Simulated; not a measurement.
# Rb2Pt, a composed functional: a self-consistent calculation at fixed positions

Program: an electronic-structure code (development build), plane waves with its own PAW datasets. The cell is a known structure type with other elements put in, at an estimated volume. It was generated, and needn't be a real material.

## Input

Lengths are in Å, energies in eV and positions fractional. Keys for the starting density, mixing and convergence are left out.

```yaml
crystal:
  lattice:
    - [5.468439, 0.0, 0.0]
    - [0.0, 5.468439, 0.0]
    - [0.0, 0.0, 3.398669]
  atoms:
    - { symbol: Rb, position: [0.0, 0.5, 0.5] }
    - { symbol: Rb, position: [0.5, 0.0, 0.5] }
    - { symbol: Pt, position: [0.0, 0.0, 0.0] }
kpoints:
  mp_grid: { grid: [4, 4, 5], shift: [0.0, 0.0, 0.5] }
magnetization:
  spin_polarized: false
scf:
  occupations: { method: cold, width: 0.0484 }
  lower_state_search: "off"
hamiltonian:
  pseudopotentials: { kind: paw }
  xc:
    exchange: { pbe: { weight: 1.0, kappa: 0.928, mu: 0.2452 } }
    correlation: lda
basis:
  ecutwfc: 420
```

## Result

- Free energy: -19310.8474 eV per cell, -6436.9491 eV per atom (its zero depends on the PAW datasets)
- Energy extrapolated to zero smearing: -19310.8468 eV per cell
- Valence electrons: 36
- k-points at the start of the run: 18
- Spin: not polarised

Electrons near each atom are the smooth valence density's integral over a sphere (radii in Å: Rb 1.40, Pt 1.40). The spheres may overlap, only waves up to 11 Å⁻¹ are summed, and the values aren't ionic charges.

| Atom | Electrons |
|---|---|
| Rb 1 | 7.54 |
| Rb 2 | 7.54 |
| Pt 3 | 16.95 |

Long-wave Fourier components of the smooth valence density, as its integral over the cell times exp(-iG·r), in electrons:

| h k l | d, Å | Re | Im |
|---|---|---|---|
| 0 1 0 | 5.468 | 15.7 | 0.00 |
| 1 0 0 | 5.468 | 15.7 | 0.00 |
| 1 1 0 | 3.867 | 2.41 | 0.00 |
| 1 -1 0 | 3.867 | 2.41 | 0.00 |
| 0 0 1 | 3.399 | 2.64 | 0.00 |
| 0 1 1 | 2.887 | 10.6 | 0.00 |
| 0 1 -1 | 2.887 | 10.6 | 0.00 |
| 1 0 1 | 2.887 | 10.6 | 0.00 |
| 1 0 -1 | 2.887 | 10.6 | 0.00 |
| 0 2 0 | 2.734 | 17.2 | 0.00 |
| 2 0 0 | 2.734 | 17.2 | 0.00 |
| 1 1 1 | 2.553 | 15.8 | 0.00 |
| 1 1 -1 | 2.553 | 15.8 | 0.00 |
| 1 -1 1 | 2.553 | 15.8 | 0.00 |

This state isn't known to be the ground state.
